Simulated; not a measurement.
# Al4Ti2, PBE: a self-consistent calculation at fixed positions

Program: an electronic-structure code (development build), plane waves with its own PAW datasets. The cell is a slab in vacuum. It was generated, and needn't be a real material.

## Input

Lengths are in Å, energies in eV and positions fractional. Keys for the starting density, mixing and convergence are left out.

```yaml
crystal:
  lattice:
    - [6.647232, 0.0, 0.0]
    - [-1.335622, -3.726441, 0.0]
    - [0.0, 0.0, 15.006771]
  atoms:
    - { symbol: Al, position: [0.032921, 0.008842, 0.205868] }
    - { symbol: Al, position: [0.363908, 0.183727, 0.069626] }
    - { symbol: Al, position: [0.689407, 0.841546, 0.061912] }
    - { symbol: Ti, position: [0.74825, 0.35985, 0.206897] }
    - { symbol: Ti, position: [0.315835, 0.65142, 0.198858] }
    - { symbol: Al, position: [0.994454, 0.486948, 0.065833] }
kpoints:
  mp_grid: { grid: [3, 5, 1], shift: [0.5, 0.5, 0.0] }
magnetization:
  spin_polarized: false
scf:
  occupations: { method: fermi_dirac }
  lower_state_search: "off"
hamiltonian:
  pseudopotentials: { kind: paw }
  xc: pbe
basis:
  ecutwfc: 420
```

## Result

- Free energy: -7145.4904 eV per cell, -1190.9151 eV per atom (its zero depends on the PAW datasets)
- Energy extrapolated to zero smearing: -7145.3580 eV per cell
- Valence electrons: 36
- k-points at the start of the run: 8
- Spin: not polarised

Electrons near each atom are the smooth valence density's integral over a sphere (radii in Å: Al 1.40, Ti 1.40). The spheres may overlap, only waves up to 11 Å⁻¹ are summed, and the values aren't ionic charges.

| Atom | Electrons |
|---|---|
| Al 1 | 2.19 |
| Al 2 | 1.92 |
| Al 3 | 1.94 |
| Ti 4 | 10.68 |
| Ti 5 | 10.69 |
| Al 6 | 1.99 |

Long-wave Fourier components of the smooth valence density, as its integral over the cell times exp(-iG·r), in electrons:

| h k l | d, Å | Re | Im |
|---|---|---|---|
| 0 0 1 | 15.007 | 15.3 | -28.5 |
| 0 0 2 | 7.503 | -15.3 | -18.6 |
| 1 0 0 | 6.257 | -2.20 | 0.88 |
| 1 0 1 | 5.776 | -0.19 | 2.21 |
| 1 0 -1 | 5.776 | -1.48 | -1.99 |
| 0 0 3 | 5.002 | -15.1 | 8.53 |
| 1 0 2 | 4.806 | 1.43 | 1.08 |
| 1 0 -2 | 4.806 | 2.05 | -2.16 |
| 1 0 3 | 3.907 | 1.07 | -0.55 |
| 1 0 -3 | 3.907 | 3.23 | 1.74 |
| 1 -1 0 | 3.818 | -9.69 | 1.65 |
| 0 0 4 | 3.752 | 6.13 | 13.9 |
| 0 1 0 | 3.726 | -9.18 | 0.17 |
| 1 -1 1 | 3.700 | -1.41 | 10.0 |

This state isn't known to be the ground state.
